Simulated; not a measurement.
# InS2Rb, r2SCAN: a self-consistent calculation at fixed positions

Program: an electronic-structure code (development build), plane waves with its own PAW datasets. The cell is a known structure type with other elements put in, at an estimated volume, with no exact symmetry. It was generated, and needn't be a real material.

## Input

Lengths are in Å, energies in eV and positions fractional. Keys for the starting density, mixing and convergence are left out.

```yaml
crystal:
  lattice:
    - [1.94027103, 3.40660233, 0.0265115]
    - [-1.90404392, 3.38568646, 0.01687986]
    - [-1.89787843, 1.16902823, 7.38927134]
  atoms:
    - { symbol: In, position: [0.59158, 0.909523, 0.483631] }
    - { symbol: S, position: [0.173182, 0.613795, 0.683263] }
    - { symbol: S, position: [0.73929, 0.564515, 0.284925] }
    - { symbol: Rb, position: [0.96978, 0.974033, 0.035167] }
kpoints:
  mp_grid: { grid: [5, 6, 3], shift: [0.0, 0.0, 0.0] }
magnetization:
  spin_polarized: false
scf:
  occupations: { method: fermi_dirac, width: 0.1399 }
  lower_state_search: "off"
hamiltonian:
  pseudopotentials: { kind: paw }
  xc: r2scan
basis:
  ecutwfc: 500
```

## Result

- Free energy: -10703.9977 eV per cell, -2675.9994 eV per atom (its zero depends on the PAW datasets)
- Energy extrapolated to zero smearing: -10703.9977 eV per cell
- Valence electrons: 34
- k-points at the start of the run: 46
- Spin: not polarised

Electrons near each atom are the smooth valence density's integral over a sphere (radii in Å: In 1.40, S 1.32, Rb 1.40). The spheres may overlap, only waves up to 11 Å⁻¹ are summed, and the values aren't ionic charges.

| Atom | Electrons |
|---|---|
| In 1 | 11.62 |
| S 2 | 5.39 |
| S 3 | 5.62 |
| Rb 4 | 7.57 |

Long-wave Fourier components of the smooth valence density, as the integral over the cell of the density times exp(-iG·r), in electrons:

| h k l | d, Å | Re | Im |
|---|---|---|---|
| 0 0 1 | 7.386 | -7.40 | -3.17 |
| 0 0 2 | 3.693 | 7.52 | -1.59 |
| 1 1 0 | 3.350 | -4.05 | 1.77 |
| 1 0 0 | 3.328 | -0.89 | 5.69 |
| 0 1 1 | 3.294 | -0.63 | -5.68 |
| 1 1 1 | 3.258 | 6.89 | 2.44 |
| 1 0 -1 | 3.207 | 4.42 | -4.26 |
| 0 1 0 | 3.187 | 6.15 | 8.15 |
| 1 0 1 | 2.887 | 14.5 | -1.80 |
| 1 1 -1 | 2.879 | 15.0 | -0.50 |
| 0 1 2 | 2.857 | 13.0 | 2.37 |
| 1 1 2 | 2.712 | -0.25 | -1.88 |
| 1 0 -2 | 2.664 | -0.14 | 6.93 |
| 0 1 -1 | 2.660 | -1.29 | -3.01 |

This state isn't known to be the ground state.
